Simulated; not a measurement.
# PtLa2In8, r2SCAN: a self-consistent calculation at fixed positions

Program: an electronic-structure code (development build), plane waves with its own PAW datasets. The cell is a known structure type with other elements put in, at an estimated volume. It was generated, and needn't be a real material.

## Input

Lengths are in Å, energies in eV and positions fractional. Keys for the starting density, mixing and convergence are left out.

```yaml
crystal:
  lattice:
    - [4.784133, 0.0, 0.0]
    - [0.0, 4.784133, 0.0]
    - [0.0, 0.0, 12.516416]
  atoms:
    - { symbol: Pt, position: [0.0, 0.0, 0.5] }
    - { symbol: La, position: [0.0, 0.0, 0.80526] }
    - { symbol: La, position: [0.0, 0.0, 0.19474] }
    - { symbol: In, position: [0.5, 0.0, 0.0] }
    - { symbol: In, position: [0.0, 0.5, 0.0] }
    - { symbol: In, position: [0.0, 0.5, 0.61836] }
    - { symbol: In, position: [0.5, 0.0, 0.61836] }
    - { symbol: In, position: [0.0, 0.5, 0.38164] }
    - { symbol: In, position: [0.5, 0.0, 0.38164] }
    - { symbol: In, position: [0.5, 0.5, 0.80366] }
    - { symbol: In, position: [0.5, 0.5, 0.19634] }
kpoints:
  mp_grid: { grid: [4, 4, 2], shift: [0.0, 0.0, 0.0] }
magnetization:
  spin_polarized: false
scf:
  occupations: { method: gaussian, width: 0.0853 }
  lower_state_search: "off"
hamiltonian:
  pseudopotentials: { kind: paw }
  xc: r2scan
basis:
  ecutwfc: 500
```

## Result

- Free energy: -69967.3013 eV per cell, -6360.6638 eV per atom (its zero depends on the PAW datasets)
- Energy extrapolated to zero smearing: -69967.2841 eV per cell
- Valence electrons: 144
- k-points at the start of the run: 12
- Spin: not polarised

Electrons near each atom are the smooth valence density's integral over a sphere (radii in Å: Pt 1.40, La 1.40, In 1.40). The spheres may overlap, only waves up to 11 Å⁻¹ are summed, and the values aren't ionic charges.

| Atom | Electrons |
|---|---|
| Pt 1 | 17.04 |
| La 2 | 8.22 |
| La 3 | 8.22 |
| In 4 | 11.42 |
| In 5 | 11.42 |
| In 6 | 11.48 |
| In 7 | 11.48 |
| In 8 | 11.48 |
| In 9 | 11.48 |
| In 10 | 11.44 |
| In 11 | 11.44 |

Long-wave Fourier components of the smooth valence density, as its integral over the cell times exp(-iG·r), in electrons:

| h k l | d, Å | Re | Im |
|---|---|---|---|
| 0 0 1 | 12.516 | -14.0 | 0.00 |
| 0 0 2 | 6.258 | 11.6 | 0.00 |
| 0 1 0 | 4.784 | 8.38 | 0.00 |
| 1 0 0 | 4.784 | 8.38 | 0.00 |
| 0 1 1 | 4.469 | -16.4 | 0.00 |
| 0 1 -1 | 4.469 | -16.4 | 0.00 |
| 1 0 1 | 4.469 | -16.4 | 0.00 |
| 1 0 -1 | 4.469 | -16.4 | 0.00 |
| 0 0 3 | 4.172 | 1.84 | 0.00 |
| 0 1 2 | 3.801 | 18.7 | 0.00 |
| 0 1 -2 | 3.801 | 18.7 | 0.00 |
| 1 0 2 | 3.801 | 18.7 | 0.00 |
| 1 0 -2 | 3.801 | 18.7 | 0.00 |
| 1 1 0 | 3.383 | -11.9 | 0.00 |

This state isn't known to be the ground state.
